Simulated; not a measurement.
# Ca2In4P4, PBE: a self-consistent calculation at fixed positions

Program: an electronic-structure code (development build), plane waves with its own PAW datasets. The cell is strained, with displaced atoms. It was generated, and needn't be a real material.

## Input

Lengths are in Å, energies in eV and positions fractional. Keys for the starting density, mixing and convergence are left out.

```yaml
crystal:
  lattice:
    - [2.035614, 3.50277, -0.033873]
    - [-2.011688, 3.488956, -0.025788]
    - [-0.034996, -0.149085, 17.16071]
  atoms:
    - { symbol: Ca, position: [0.980617, 0.074797, 0.48698] }
    - { symbol: Ca, position: [0.962544, 0.95437, 0.99648] }
    - { symbol: In, position: [0.656618, 0.6424, 0.323846] }
    - { symbol: In, position: [0.296283, 0.356377, 0.834064] }
    - { symbol: In, position: [0.717021, 0.566993, 0.179451] }
    - { symbol: In, position: [0.317397, 0.341824, 0.660862] }
    - { symbol: P, position: [0.309609, 0.288633, 0.398748] }
    - { symbol: P, position: [0.713448, 0.589215, 0.897543] }
    - { symbol: P, position: [0.401358, 0.35958, 0.11909] }
    - { symbol: P, position: [0.61983, 0.744236, 0.609043] }
kpoints:
  mp_grid: { grid: [5, 5, 1], shift: [0.5, 0.5, 0.5] }
magnetization:
  spin_polarized: false
scf:
  occupations: { method: fermi_dirac }
  lower_state_search: "off"
hamiltonian:
  pseudopotentials: { kind: paw }
  xc: pbe
basis:
  ecutwfc: 420
```

## Result

- Free energy: -29050.3902 eV per cell, -2905.0390 eV per atom (its zero depends on the PAW datasets)
- Energy extrapolated to zero smearing: -29050.3890 eV per cell
- Valence electrons: 92
- k-points at the start of the run: 13
- Spin: not polarised

Electrons near each atom are the smooth valence density's integral over a sphere (radii in Å: Ca 1.40, In 1.40, P 1.39). The spheres may overlap, only waves up to 11 Å⁻¹ are summed, and the values aren't ionic charges.

| Atom | Electrons |
|---|---|
| Ca 1 | 8.57 |
| Ca 2 | 8.48 |
| In 3 | 11.60 |
| In 4 | 11.58 |
| In 5 | 11.87 |
| In 6 | 11.64 |
| P 7 | 4.64 |
| P 8 | 4.71 |
| P 9 | 4.84 |
| P 10 | 4.70 |

Long-wave Fourier components of the smooth valence density, as the integral over the cell of the density times exp(-iG·r), in electrons:

| h k l | d, Å | Re | Im |
|---|---|---|---|
| 0 0 1 | 17.159 | -0.78 | -1.87 |
| 0 0 2 | 8.579 | -4.09 | 1.54 |
| 0 0 3 | 5.720 | -0.42 | 4.73 |
| 0 0 4 | 4.290 | -12.7 | 4.22 |
| 1 0 0 | 3.513 | -5.48 | 2.15 |
| 1 1 0 | 3.495 | -6.87 | -1.57 |
| 0 1 0 | 3.492 | -15.8 | -5.29 |
| 1 0 -1 | 3.450 | -20.5 | 1.79 |
| 1 1 -1 | 3.437 | 24.1 | 10.2 |
| 1 0 1 | 3.433 | 24.5 | 3.32 |
| 0 0 5 | 3.432 | 2.51 | -5.65 |
| 0 1 -1 | 3.426 | -18.4 | 0.18 |
| 0 1 1 | 3.419 | 12.5 | 6.24 |
| 1 1 1 | 3.414 | -19.6 | 0.37 |

This state isn't known to be the ground state.
